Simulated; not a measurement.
# Be17O18, r2SCAN: a self-consistent calculation at fixed positions

Program: an electronic-structure code (development build), plane waves with its own PAW datasets. The cell is a crystal's, with a point defect. It was generated, and needn't be a real material.

## Input

Lengths are in Å, energies in eV and positions fractional. Keys for the starting density, mixing and convergence are left out.

```yaml
crystal:
  lattice:
    - [8.02223492, 0.0, 0.0]
    - [-4.01111746, 6.94745923, 0.0]
    - [0.0, 0.0, 4.31863646]
  atoms:
    - { symbol: Be, position: [0.111111111, 0.222222222, 0.0] }
    - { symbol: Be, position: [0.111111111, 0.555555556, 0.0] }
    - { symbol: Be, position: [0.444444444, 0.888888889, 0.0] }
    - { symbol: Be, position: [0.444444444, 0.222222222, 0.0] }
    - { symbol: Be, position: [0.444444444, 0.555555556, 0.0] }
    - { symbol: Be, position: [0.777777778, 0.888888889, 0.0] }
    - { symbol: Be, position: [0.777777778, 0.222222222, 0.0] }
    - { symbol: Be, position: [0.777777778, 0.555555556, 0.0] }
    - { symbol: Be, position: [0.222222222, 0.777777778, 0.5] }
    - { symbol: Be, position: [0.222222222, 0.111111111, 0.5] }
    - { symbol: Be, position: [0.222222222, 0.444444444, 0.5] }
    - { symbol: Be, position: [0.555555556, 0.777777778, 0.5] }
    - { symbol: Be, position: [0.555555556, 0.111111111, 0.5] }
    - { symbol: Be, position: [0.555555556, 0.444444444, 0.5] }
    - { symbol: Be, position: [0.888888889, 0.777777778, 0.5] }
    - { symbol: Be, position: [0.888888889, 0.111111111, 0.5] }
    - { symbol: Be, position: [0.888888889, 0.444444444, 0.5] }
    - { symbol: O, position: [0.111111111, 0.888888889, 0.405479164], spin: 0.5 }
    - { symbol: O, position: [0.111111111, 0.222222222, 0.379] }
    - { symbol: O, position: [0.111111111, 0.555555556, 0.379] }
    - { symbol: O, position: [0.444444444, 0.888888889, 0.379] }
    - { symbol: O, position: [0.444444444, 0.222222222, 0.379] }
    - { symbol: O, position: [0.444444444, 0.555555556, 0.379] }
    - { symbol: O, position: [0.777777778, 0.888888889, 0.379] }
    - { symbol: O, position: [0.777777778, 0.222222222, 0.379] }
    - { symbol: O, position: [0.777777778, 0.555555556, 0.379] }
    - { symbol: O, position: [0.230017704, 0.769982296, 0.87051072], spin: 0.5 }
    - { symbol: O, position: [0.230017704, 0.126702075, 0.87051072], spin: 0.5 }
    - { symbol: O, position: [0.222222222, 0.444444444, 0.879] }
    - { symbol: O, position: [0.555555556, 0.777777778, 0.879] }
    - { symbol: O, position: [0.555555556, 0.111111111, 0.879] }
    - { symbol: O, position: [0.555555556, 0.444444444, 0.879] }
    - { symbol: O, position: [0.873297925, 0.769982296, 0.87051072], spin: 0.5 }
    - { symbol: O, position: [0.888888889, 0.111111111, 0.879] }
    - { symbol: O, position: [0.888888889, 0.444444444, 0.879] }
kpoints:
  mp_grid: { grid: [3, 3, 4], shift: [0.0, 0.0, 0.0] }
magnetization:
  spin_polarized: true
scf:
  occupations: { method: fermi_dirac, width: 0.0744 }
hamiltonian:
  pseudopotentials: { kind: paw }
  xc: r2scan
basis:
  ecutwfc: 500
```

## Result

- Free energy: -11872.2010 eV per cell, -339.2057 eV per atom (its zero depends on the PAW datasets)
- Energy extrapolated to zero smearing: -11872.1742 eV per cell
- Valence electrons: 142
- k-points at the start of the run: 10
- Spin: collinear
- Total spin moment of the cell: about 2.0 μB

Electrons near each atom are the smooth valence density's integral over a sphere (radii in Å: Be 1.31, O 0.95). The spheres may overlap, only waves up to 11 Å⁻¹ are summed, and the values aren't ionic charges. The spin moments are the program's own, from other spheres that don't overlap.

| Atom | Electrons | Spin moment, μB |
|---|---|---|
| Be 1 | 4.77 | 0.00 |
| Be 2 | 4.77 | 0.00 |
| Be 3 | 4.77 | 0.00 |
| Be 4 | 4.77 | 0.00 |
| Be 5 | 4.66 | 0.00 |
| Be 6 | 4.77 | 0.00 |
| Be 7 | 4.66 | 0.00 |
| Be 8 | 4.77 | 0.00 |
| Be 9 | 4.85 | 0.00 |
| Be 10 | 4.86 | 0.00 |
| Be 11 | 4.66 | 0.00 |
| Be 12 | 4.66 | 0.00 |
| Be 13 | 4.66 | 0.00 |
| Be 14 | 4.66 | 0.00 |
| Be 15 | 4.86 | 0.00 |
| Be 16 | 4.66 | 0.00 |
| Be 17 | 4.66 | 0.00 |
| O 18 | 5.78 | 0.40 |
| O 19 | 6.00 | 0.01 |
| O 20 | 6.00 | 0.01 |
| O 21 | 6.00 | 0.01 |
| O 22 | 6.00 | 0.01 |
| O 23 | 6.00 | 0.00 |
| O 24 | 6.00 | 0.01 |
| O 25 | 6.00 | 0.00 |
| O 26 | 6.00 | 0.01 |
| O 27 | 5.82 | 0.33 |
| O 28 | 5.82 | 0.33 |
| O 29 | 5.98 | 0.06 |
| O 30 | 5.98 | 0.06 |
| O 31 | 6.00 | 0.00 |
| O 32 | 5.98 | 0.06 |
| O 33 | 5.82 | 0.33 |
| O 34 | 6.00 | 0.00 |
| O 35 | 6.00 | 0.00 |

Long-wave Fourier components of the smooth valence density, as its integral over the cell times exp(-iG·r), in electrons:

| h k l | d, Å | Re | Im |
|---|---|---|---|
| 0 1 0 | 6.947 | -2.10 | -1.34 |
| 1 0 0 | 6.947 | -2.10 | 1.34 |
| 1 -1 0 | 6.947 | -0.11 | 2.49 |
| 0 0 1 | 4.319 | -2.22 | 1.20 |
| 1 1 0 | 4.011 | -2.24 | 0.00 |
| 1 -2 0 | 4.011 | 1.12 | 1.94 |
| 2 -1 0 | 4.011 | 1.12 | 1.94 |
| 0 1 1 | 3.668 | -2.18 | -1.17 |
| 0 1 -1 | 3.668 | -1.30 | -1.43 |
| 1 0 1 | 3.668 | -1.30 | 1.43 |
| 1 0 -1 | 3.668 | -2.18 | 1.17 |
| 1 -1 1 | 3.668 | 0.08 | 2.47 |
| 1 -1 -1 | 3.668 | -0.59 | 1.84 |
| 0 2 0 | 3.474 | -1.30 | -1.80 |

This state isn't known to be the ground state.
